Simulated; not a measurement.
# ZnSnNa2S4, PBE: a self-consistent calculation at fixed positions

Program: an electronic-structure code (development build), plane waves with its own PAW datasets. The cell is a known structure type with other elements put in, then strained and with its atoms displaced. It was generated, and needn't be a real material.

## Input

Lengths are in Å, energies in eV and positions fractional. Keys for the starting density, mixing and convergence are left out.

```yaml
crystal:
  lattice:
    - [4.327255, 4.438326, -0.095225]
    - [4.490399, -4.599063, 0.008784]
    - [4.459116, -0.028871, -4.539455]
  atoms:
    - { symbol: Zn, position: [0.025194, 0.95935, 0.489373] }
    - { symbol: Sn, position: [0.223075, 0.719943, 0.044383] }
    - { symbol: Na, position: [0.840394, 0.249496, 0.978531] }
    - { symbol: Na, position: [0.541356, 0.450057, 0.535594] }
    - { symbol: S, position: [0.674316, 0.860988, 0.952158] }
    - { symbol: S, position: [0.156302, 0.413272, 0.977556] }
    - { symbol: S, position: [0.324735, 0.038442, 0.599762] }
    - { symbol: S, position: [0.929524, 0.656505, 0.453478] }
kpoints:
  mp_grid: { grid: [4, 4, 4], shift: [0.0, 0.5, 0.0] }
magnetization:
  spin_polarized: false
scf:
  occupations: { method: fermi_dirac, width: 0.0307 }
  lower_state_search: "off"
hamiltonian:
  pseudopotentials: { kind: paw }
  xc: pbe
basis:
  ecutwfc: 420
```

## Result

- Free energy: -15928.0566 eV per cell, -1991.0071 eV per atom (its zero depends on the PAW datasets)
- Energy extrapolated to zero smearing: -15928.0566 eV per cell
- Valence electrons: 68
- k-points at the start of the run: 32
- Spin: not polarised

Electrons near each atom are the smooth valence density's integral over a sphere (radii in Å: Zn 1.40, Sn 1.40, Na 1.40, S 1.32). The spheres may overlap, only waves up to 11 Å⁻¹ are summed, and the values aren't ionic charges.

| Atom | Electrons |
|---|---|
| Zn 1 | 11.35 |
| Sn 2 | 12.77 |
| Na 3 | 8.52 |
| Na 4 | 8.48 |
| S 5 | 5.30 |
| S 6 | 5.50 |
| S 7 | 5.48 |
| S 8 | 5.73 |

Long-wave Fourier components of the smooth valence density, as its integral over the cell times exp(-iG·r), in electrons:

| h k l | d, Å | Re | Im |
|---|---|---|---|
| 0 1 0 | 5.230 | 1.45 | 7.28 |
| 0 1 1 | 5.225 | -1.19 | 2.79 |
| 1 0 1 | 5.177 | -0.67 | -7.81 |
| 1 0 0 | 5.028 | 11.1 | -5.77 |
| 1 -1 0 | 4.516 | -1.55 | -3.89 |
| 0 0 1 | 4.495 | 1.05 | 2.34 |
| 1 1 1 | 4.406 | -0.11 | -1.84 |
| 1 -1 1 | 3.224 | -25.8 | 24.2 |
| 0 2 1 | 3.213 | -30.2 | 1.95 |
| 1 1 2 | 3.181 | 18.1 | -3.91 |
| 1 -1 -1 | 3.149 | -25.0 | 19.0 |
| 1 1 0 | 3.113 | 19.1 | 1.66 |
| 2 0 1 | 3.097 | -27.9 | 0.98 |
| 1 -2 0 | 2.756 | -0.45 | -0.09 |

This state isn't known to be the ground state.
